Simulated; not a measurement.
# Dy2P2O8, r2SCAN: a self-consistent calculation at fixed positions

Program: an electronic-structure code (development build), plane waves with its own PAW datasets. The cell matches entry 9001656 of the Crystallography Open Database, at 0.985 times its volume per atom.

## Input

Lengths are in Å, energies in eV and positions fractional. Keys for the starting density, mixing and convergence are left out.

```yaml
crystal:
  lattice:
    - [-3.43477229, 3.43477229, 3.00361018]
    - [3.43477229, -3.43477229, 3.00361018]
    - [3.43477229, 3.43477229, -3.00361018]
  atoms:
    - { symbol: Dy, position: [0.875, 0.125, 0.75] }
    - { symbol: Dy, position: [0.125, 0.875, 0.25] }
    - { symbol: P, position: [0.625, 0.375, 0.25] }
    - { symbol: P, position: [0.375, 0.625, 0.75] }
    - { symbol: O, position: [0.2922, 0.2162, 0.076] }
    - { symbol: O, position: [0.2162, 0.6402, 0.924] }
    - { symbol: O, position: [0.6402, 0.2162, 0.424] }
    - { symbol: O, position: [0.2162, 0.2922, 0.576] }
    - { symbol: O, position: [0.7078, 0.7838, 0.924] }
    - { symbol: O, position: [0.7838, 0.7078, 0.424] }
    - { symbol: O, position: [0.3598, 0.7838, 0.576] }
    - { symbol: O, position: [0.7838, 0.3598, 0.076] }
kpoints:
  mp_grid: { grid: [4, 4, 4], shift: [0.0, 0.0, 0.0] }
magnetization:
  spin_polarized: false
scf:
  occupations: { method: methfessel_paxton, width: 0.0141 }
hamiltonian:
  pseudopotentials: { kind: paw }
  xc: r2scan
basis:
  ecutwfc: 500
```

## Result

- Free energy: -27310.4309 eV per cell, -2275.8692 eV per atom (its zero depends on the PAW datasets)
- Energy extrapolated to zero smearing: -27310.4305 eV per cell
- Valence electrons: 98
- k-points at the start of the run: 36 (the crystal's symmetry wasn't imposed)
- Spin: not polarised

Electrons near each atom are the smooth valence density's integral over a sphere (radii in Å: Dy 1.40, P 1.39, O 0.95). The spheres may overlap, only waves up to 11 Å⁻¹ are summed, and the values aren't ionic charges.

| Atom | Electrons |
|---|---|
| Dy 1 | 17.81 |
| Dy 2 | 17.81 |
| P 3 | 10.01 |
| P 4 | 10.01 |
| O 5 | 5.97 |
| O 6 | 5.97 |
| O 7 | 5.97 |
| O 8 | 5.97 |
| O 9 | 5.97 |
| O 10 | 5.97 |
| O 11 | 5.97 |
| O 12 | 5.97 |

Long-wave Fourier components of the smooth valence density, as its integral over the cell times exp(-iG·r), in electrons:

| h k l | d, Å | Re | Im |
|---|---|---|---|
| 0 1 0 | 4.522 | 12.9 | 0.00 |
| 0 1 -1 | 4.522 | -13.0 | 0.00 |
| 1 0 0 | 4.522 | 13.0 | 0.00 |
| 1 0 -1 | 4.522 | 12.9 | 0.00 |
| 1 -1 1 | 3.435 | -39.4 | 0.00 |
| 1 -1 -1 | 3.435 | 39.4 | 0.00 |
| 1 1 -1 | 3.004 | -0.04 | 0.00 |
| 0 1 1 | 2.735 | 5.19 | 0.00 |
| 0 1 -2 | 2.735 | -5.17 | 0.00 |
| 1 0 1 | 2.735 | -5.17 | 0.00 |
| 1 0 -2 | 2.735 | -5.19 | 0.00 |
| 1 -2 0 | 2.735 | -5.19 | 0.00 |
| 1 -2 1 | 2.735 | -5.17 | 0.00 |
| 2 -1 0 | 2.735 | -5.17 | 0.00 |

This state isn't known to be the ground state.
